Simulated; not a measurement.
# CdIn2Te4, r2SCAN: a self-consistent calculation at fixed positions

Program: an electronic-structure code (development build), plane waves with its own PAW datasets. The cell is strained, with displaced atoms. It was generated, and needn't be a real material.

## Input

Lengths are in Å, energies in eV and positions fractional. Keys for the starting density, mixing and convergence are left out.

```yaml
crystal:
  lattice:
    - [0.08592, 6.159411, -0.008488]
    - [5.919831, 0.08592, -0.046557]
    - [3.049398, 3.131148, -6.387432]
  atoms:
    - { symbol: Cd, position: [0.000382, 0.017336, 0.067137] }
    - { symbol: In, position: [0.477629, 0.514515, 0.058797] }
    - { symbol: In, position: [0.744941, 0.276565, 0.440239] }
    - { symbol: Te, position: [0.378503, 0.417547, 0.757676] }
    - { symbol: Te, position: [0.587538, 0.125743, 0.282858] }
    - { symbol: Te, position: [0.920692, 0.822073, 0.786067] }
    - { symbol: Te, position: [0.160297, 0.62637, 0.276465] }
kpoints:
  mp_grid: { grid: [3, 4, 3], shift: [0.0, 0.0, 0.5] }
magnetization:
  spin_polarized: false
scf:
  occupations: { method: fermi_dirac }
  lower_state_search: "off"
hamiltonian:
  pseudopotentials: { kind: paw }
  xc: r2scan
basis:
  ecutwfc: 500
```

## Result

- Free energy: -47469.8156 eV per cell, -6781.4022 eV per atom (its zero depends on the PAW datasets)
- Energy extrapolated to zero smearing: -47469.8142 eV per cell
- Valence electrons: 110
- k-points at the start of the run: 19
- Spin: not polarised

Electrons near each atom are the smooth valence density's integral over a sphere (radii in Å: Cd 1.40, In 1.40, Te 1.40). The spheres may overlap, only waves up to 11 Å⁻¹ are summed, and the values aren't ionic charges.

| Atom | Electrons |
|---|---|
| Cd 1 | 18.80 |
| In 2 | 11.88 |
| In 3 | 11.65 |
| Te 4 | 14.11 |
| Te 5 | 14.55 |
| Te 6 | 14.08 |
| Te 7 | 14.43 |

Long-wave Fourier components of the smooth valence density, as its integral over the cell times exp(-iG·r), in electrons:

| h k l | d, Å | Re | Im |
|---|---|---|---|
| 0 0 1 | 6.359 | 15.1 | -15.1 |
| 1 0 1 | 5.547 | 11.7 | -7.15 |
| 1 0 0 | 5.537 | 4.42 | 1.96 |
| 0 1 1 | 5.397 | -1.29 | 3.19 |
| 0 1 0 | 5.335 | -0.75 | -5.86 |
| 1 1 1 | 4.329 | 13.6 | -11.7 |
| 1 -1 0 | 4.207 | 13.8 | -2.30 |
| 1 1 2 | 3.600 | 6.17 | -52.6 |
| 1 1 0 | 3.557 | 34.4 | 39.7 |
| 1 -1 -1 | 3.524 | 31.4 | -29.7 |
| 1 0 2 | 3.496 | -1.86 | 7.31 |
| 1 -1 1 | 3.494 | 39.0 | 36.8 |
| 1 0 -1 | 3.488 | 6.91 | -9.55 |
| 0 1 2 | 3.471 | 9.60 | -14.5 |

This state isn't known to be the ground state.
